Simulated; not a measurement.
# Cu3S3, PBE with spin-orbit coupling: a self-consistent calculation at fixed positions

Program: an electronic-structure code (development build), plane waves with its own PAW datasets. The cell is a known structure type with other elements put in, at an estimated volume. It was generated, and needn't be a real material.

## Input

Lengths are in Å, energies in eV and positions fractional. Keys for the starting density, mixing and convergence are left out.

```yaml
crystal:
  lattice:
    - [4.97295292, 2.87113489, 1.08475223]
    - [-4.97295292, 2.87113489, 1.08475223]
    - [0.0, -5.74226876, 1.08475223]
  atoms:
    - { symbol: Cu, position: [0.38771, 0.65096, 0.38771], spin: 1, spin_axis: [0.0, -0.98262, 0.18562] }
    - { symbol: Cu, position: [0.38771, 0.38771, 0.65096], spin: 1, spin_axis: [0.0, -0.98262, 0.18562] }
    - { symbol: Cu, position: [0.65096, 0.38771, 0.38771], spin: 1, spin_axis: [0.0, -0.98262, 0.18562] }
    - { symbol: S, position: [0.11224, 0.77552, 0.11224] }
    - { symbol: S, position: [0.11224, 0.11224, 0.77552] }
    - { symbol: S, position: [0.77552, 0.11224, 0.11224] }
kpoints:
  mp_grid: { grid: [6, 6, 6], shift: [0.0, 0.0, 0.0] }
magnetization:
  noncollinear: true
  spin_orbit: true
scf:
  occupations: { method: fermi_dirac }
hamiltonian:
  pseudopotentials: { kind: paw_fr }
  xc: pbe
basis:
  ecutwfc: 420
```

## Result

- Free energy: -22583.1875 eV per cell, -3763.8646 eV per atom (its zero depends on the PAW datasets)
- Energy extrapolated to zero smearing: -22583.1051 eV per cell
- Valence electrons: 75
- k-points at the start of the run: 114
- Spin: spinor wavefunctions, with every site's spin moment under 0.01 μB

Electrons near each atom are the smooth valence density's integral over a sphere (radii in Å: Cu 1.40, S 1.32). The spheres may overlap, only waves up to 11 Å⁻¹ are summed, and the values aren't ionic charges.

| Atom | Electrons |
|---|---|
| Cu 1 | 18.80 |
| Cu 2 | 18.80 |
| Cu 3 | 18.80 |
| S 4 | 5.38 |
| S 5 | 5.38 |
| S 6 | 5.38 |

Long-wave Fourier components of the smooth valence density, as the integral over the cell of the density times exp(-iG·r), in electrons:

| h k l | d, Å | Re | Im |
|---|---|---|---|
| 1 -1 0 | 4.973 | 14.0 | 0.00 |
| 1 0 -1 | 4.973 | 14.0 | 0.00 |
| 0 1 -1 | 4.973 | 14.0 | 0.00 |
| 0 1 0 | 3.044 | -26.3 | -7.94 |
| 1 0 0 | 3.044 | -26.3 | -7.94 |
| 0 0 1 | 3.044 | -26.3 | -7.94 |
| 1 -2 1 | 2.871 | -19.9 | -24.5 |
| 2 -1 -1 | 2.871 | -19.9 | 24.5 |
| 1 1 -2 | 2.871 | -19.9 | -24.5 |
| 1 1 -1 | 2.596 | -7.42 | 15.6 |
| 1 -1 1 | 2.596 | -7.42 | 15.6 |
| 1 -1 -1 | 2.596 | -7.42 | -15.6 |
| 2 -2 0 | 2.486 | -12.7 | 0.00 |
| 2 0 -2 | 2.486 | -12.7 | 0.00 |

This state isn't known to be the ground state.
